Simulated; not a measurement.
# GaAs2S6K2, PBE: a self-consistent calculation at fixed positions

Program: an electronic-structure code (development build), plane waves with its own PAW datasets. The cell is a known structure type with other elements put in, then strained and with its atoms displaced. It was generated, and needn't be a real material.

## Input

Lengths are in Å, energies in eV and positions fractional. Keys for the starting density, mixing and convergence are left out.

```yaml
crystal:
  lattice:
    - [3.107575, 5.600289, -0.07985]
    - [-3.319451, 5.722616, -0.133756]
    - [0.057815, -0.132267, 6.954119]
  atoms:
    - { symbol: Ga, position: [0.991584, 0.987176, 0.021041] }
    - { symbol: As, position: [0.310485, 0.345084, 0.076517] }
    - { symbol: As, position: [0.659889, 0.679786, 0.938361] }
    - { symbol: S, position: [0.124639, 0.231502, 0.200744] }
    - { symbol: S, position: [0.711524, 0.11585, 0.213979] }
    - { symbol: S, position: [0.245728, 0.650418, 0.225373] }
    - { symbol: S, position: [0.861499, 0.775243, 0.775728] }
    - { symbol: S, position: [0.30354, 0.884762, 0.759148] }
    - { symbol: S, position: [0.777181, 0.386095, 0.803042] }
    - { symbol: K, position: [0.368222, 0.33262, 0.58162] }
    - { symbol: K, position: [0.627034, 0.684859, 0.414156] }
kpoints:
  mp_grid: { grid: [4, 3, 3], shift: [0.0, 0.5, 0.5] }
magnetization:
  spin_polarized: false
scf:
  occupations: { method: fermi_dirac }
  lower_state_search: "off"
hamiltonian:
  pseudopotentials: { kind: paw }
  xc: pbe
basis:
  ecutwfc: 420
```

## Result

- Free energy: -21985.5931 eV per cell, -1998.6903 eV per atom (its zero depends on the PAW datasets)
- Energy extrapolated to zero smearing: -21985.5063 eV per cell
- Valence electrons: 97
- k-points at the start of the run: 19
- Spin: not polarised

Electrons near each atom are the smooth valence density's integral over a sphere (radii in Å: Ga 1.40, As 1.40, S 1.32, K 1.40). The spheres may overlap, only waves up to 11 Å⁻¹ are summed, and the values aren't ionic charges.

| Atom | Electrons |
|---|---|
| Ga 1 | 12.31 |
| As 2 | 14.74 |
| As 3 | 14.88 |
| S 4 | 5.72 |
| S 5 | 5.50 |
| S 6 | 5.54 |
| S 7 | 5.50 |
| S 8 | 5.27 |
| S 9 | 5.73 |
| K 10 | 7.83 |
| K 11 | 7.89 |

Long-wave Fourier components of the smooth valence density, as its integral over the cell times exp(-iG·r), in electrons:

| h k l | d, Å | Re | Im |
|---|---|---|---|
| 0 0 1 | 6.950 | 29.4 | -2.79 |
| 0 1 0 | 5.677 | -6.08 | 3.04 |
| 1 1 0 | 5.655 | -3.73 | -0.02 |
| 1 0 0 | 5.498 | -5.81 | -0.27 |
| 1 1 -1 | 4.469 | -6.70 | 2.15 |
| 0 1 -1 | 4.468 | 14.8 | 1.21 |
| 0 1 1 | 4.328 | -5.56 | -0.30 |
| 1 0 -1 | 4.322 | 19.4 | 2.80 |
| 1 1 1 | 4.308 | 12.1 | -2.19 |
| 1 0 1 | 4.302 | -0.56 | -0.38 |
| 0 0 2 | 3.475 | 11.3 | -4.56 |
| 1 2 0 | 3.306 | 35.5 | 1.24 |
| 1 -1 0 | 3.212 | 35.1 | 4.44 |
| 2 1 0 | 3.200 | 32.3 | 2.76 |

This state isn't known to be the ground state.
